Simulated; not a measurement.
# Re2F6, PBE +U: a self-consistent calculation at fixed positions

Program: an electronic-structure code (development build), plane waves with its own PAW datasets. The cell is a known structure type with other elements put in, at an estimated volume. It was generated, and needn't be a real material.

## Input

Lengths are in Å, energies in eV and positions fractional. Keys for the starting density, mixing and convergence are left out.

```yaml
crystal:
  lattice:
    - [3.89717751, 3.89717751, 0.0]
    - [0.0, 3.89717751, 3.89717751]
    - [3.89717751, 0.0, 3.89717751]
  atoms:
    - { symbol: Re, position: [0.0, 0.0, 0.0], spin: 2.0 }
    - { symbol: Re, position: [0.5, 0.5, 0.5], spin: -2.0 }
    - { symbol: F, position: [0.25, 0.75, 0.25], spin: 0.0 }
    - { symbol: F, position: [0.75, 0.25, 0.75], spin: 0.0 }
    - { symbol: F, position: [0.25, 0.25, 0.75], spin: 0.0 }
    - { symbol: F, position: [0.75, 0.75, 0.25], spin: 0.0 }
    - { symbol: F, position: [0.25, 0.75, 0.75], spin: 0.0 }
    - { symbol: F, position: [0.75, 0.25, 0.25], spin: 0.0 }
kpoints:
  mp_grid: { grid: [4, 4, 4], shift: [0.0, 0.0, 0.0] }
magnetization:
  spin_polarized: true
scf:
  occupations: { method: gaussian, width: 0.1356 }
hamiltonian:
  pseudopotentials: { kind: paw }
  xc: pbe
  hubbard:
    projectors: all-electron-ortho-atomic
    sites: [{ species: Re, l: d, u: 2.77, j: 0.97 }]
basis:
  ecutwfc: 420
```

## Result

- Free energy: -26577.6876 eV per cell, -3322.2109 eV per atom (its zero depends on the PAW datasets)
- Energy extrapolated to zero smearing: -26577.6876 eV per cell
- Valence electrons: 72
- k-points at the start of the run: 36 (the crystal's symmetry wasn't imposed)
- Spin: collinear
- Total spin moment of the cell: about 0.0 μB

Electrons near each atom are the smooth valence density's integral over a sphere (radii in Å: Re 1.40, F 0.96). The spheres may overlap, only waves up to 11 Å⁻¹ are summed, and the values aren't ionic charges. The spin moments are the program's own, from other spheres that don't overlap.

| Atom | Electrons | Spin moment, μB |
|---|---|---|
| Re 1 | 14.33 | 0.82 |
| Re 2 | 14.33 | -0.82 |
| F 3 | 6.84 | 0.00 |
| F 4 | 6.84 | 0.00 |
| F 5 | 6.84 | -0.02 |
| F 6 | 6.84 | -0.02 |
| F 7 | 6.84 | 0.02 |
| F 8 | 6.84 | 0.02 |

Long-wave Fourier components of the smooth valence density, as its integral over the cell times exp(-iG·r), in electrons:

| h k l | d, Å | Re | Im |
|---|---|---|---|
| 0 1 0 | 4.500 | -0.05 | 0.00 |
| 1 1 1 | 4.500 | 0.05 | 0.00 |
| 1 1 0 | 3.897 | 32.3 | 0.00 |
| 0 1 1 | 3.897 | 32.3 | 0.00 |
| 1 0 1 | 3.897 | 32.3 | 0.00 |
| 1 2 1 | 2.756 | 4.45 | 0.00 |
| 1 -1 0 | 2.756 | 4.43 | 0.00 |
| 2 1 1 | 2.756 | 4.43 | 0.00 |
| 0 1 -1 | 2.756 | 4.61 | 0.00 |
| 1 0 -1 | 2.756 | 4.59 | 0.00 |
| 1 1 2 | 2.756 | 4.61 | 0.00 |
| 1 2 0 | 2.350 | -0.14 | 0.00 |
| 2 2 1 | 2.350 | -0.04 | 0.00 |
| 0 2 1 | 2.350 | 0.04 | 0.00 |

This state isn't known to be the ground state.
